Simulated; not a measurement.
# Cs2AuCl6, r2SCAN: a self-consistent calculation at fixed positions

Program: an electronic-structure code (development build), plane waves with its own PAW datasets. The cell is a known structure type with other elements put in, then strained and with its atoms displaced. It was generated, and needn't be a real material.

## Input

Lengths are in Å, energies in eV and positions fractional. Keys for the starting density, mixing and convergence are left out.

```yaml
crystal:
  lattice:
    - [0.003245, 5.134234, 5.135457]
    - [5.134511, 0.00135, 5.137352]
    - [5.131577, 5.133195, 0.004285]
  atoms:
    - { symbol: Cs, position: [0.278885, 0.250635, 0.215762] }
    - { symbol: Cs, position: [0.73354, 0.78181, 0.733482] }
    - { symbol: Au, position: [0.979242, 0.996832, 0.00336] }
    - { symbol: Cl, position: [0.766778, 0.241495, 0.230429] }
    - { symbol: Cl, position: [0.214935, 0.747616, 0.241629] }
    - { symbol: Cl, position: [0.211727, 0.733394, 0.789102] }
    - { symbol: Cl, position: [0.750651, 0.254352, 0.746095] }
    - { symbol: Cl, position: [0.234666, 0.240566, 0.780871] }
    - { symbol: Cl, position: [0.764816, 0.737234, 0.25804] }
kpoints:
  mp_grid: { grid: [3, 3, 3], shift: [0.0, 0.0, 0.0] }
magnetization:
  spin_polarized: false
scf:
  occupations: { method: gaussian, width: 0.0919 }
  lower_state_search: "off"
hamiltonian:
  pseudopotentials: { kind: paw }
  xc: r2scan
basis:
  ecutwfc: 500
```

## Result

- Free energy: -31047.5005 eV per cell, -3449.7223 eV per atom (its zero depends on the PAW datasets)
- Energy extrapolated to zero smearing: -31047.4900 eV per cell
- Valence electrons: 79
- k-points at the start of the run: 14
- Spin: not polarised

Electrons near each atom are the smooth valence density's integral over a sphere (radii in Å: Cs 1.40, Au 1.40, Cl 1.28). The spheres may overlap, only waves up to 11 Å⁻¹ are summed, and the values aren't ionic charges.

| Atom | Electrons |
|---|---|
| Cs 1 | 6.69 |
| Cs 2 | 6.69 |
| Au 3 | 17.73 |
| Cl 4 | 6.16 |
| Cl 5 | 6.16 |
| Cl 6 | 6.16 |
| Cl 7 | 6.14 |
| Cl 8 | 6.14 |
| Cl 9 | 6.16 |

Long-wave Fourier components of the smooth valence density, as its integral over the cell times exp(-iG·r), in electrons:

| h k l | d, Å | Re | Im |
|---|---|---|---|
| 1 1 1 | 5.930 | 17.8 | 2.31 |
| 0 1 0 | 5.928 | 17.0 | 0.15 |
| 1 0 0 | 5.925 | 18.9 | 2.46 |
| 0 0 1 | 5.924 | 20.3 | -0.45 |
| 1 1 0 | 5.134 | 14.4 | 5.92 |
| 1 0 1 | 5.133 | 15.0 | -2.58 |
| 0 1 1 | 5.131 | 15.2 | -1.11 |
| 1 2 1 | 3.632 | 12.3 | 0.84 |
| 2 1 1 | 3.631 | 12.5 | 2.89 |
| 0 1 -1 | 3.629 | 12.2 | -1.68 |
| 1 1 2 | 3.629 | 12.7 | -0.35 |
| 1 -1 0 | 3.629 | 12.5 | 0.49 |
| 1 0 -1 | 3.627 | 12.9 | -1.11 |
| 2 2 1 | 3.097 | 11.0 | 3.47 |

This state isn't known to be the ground state.
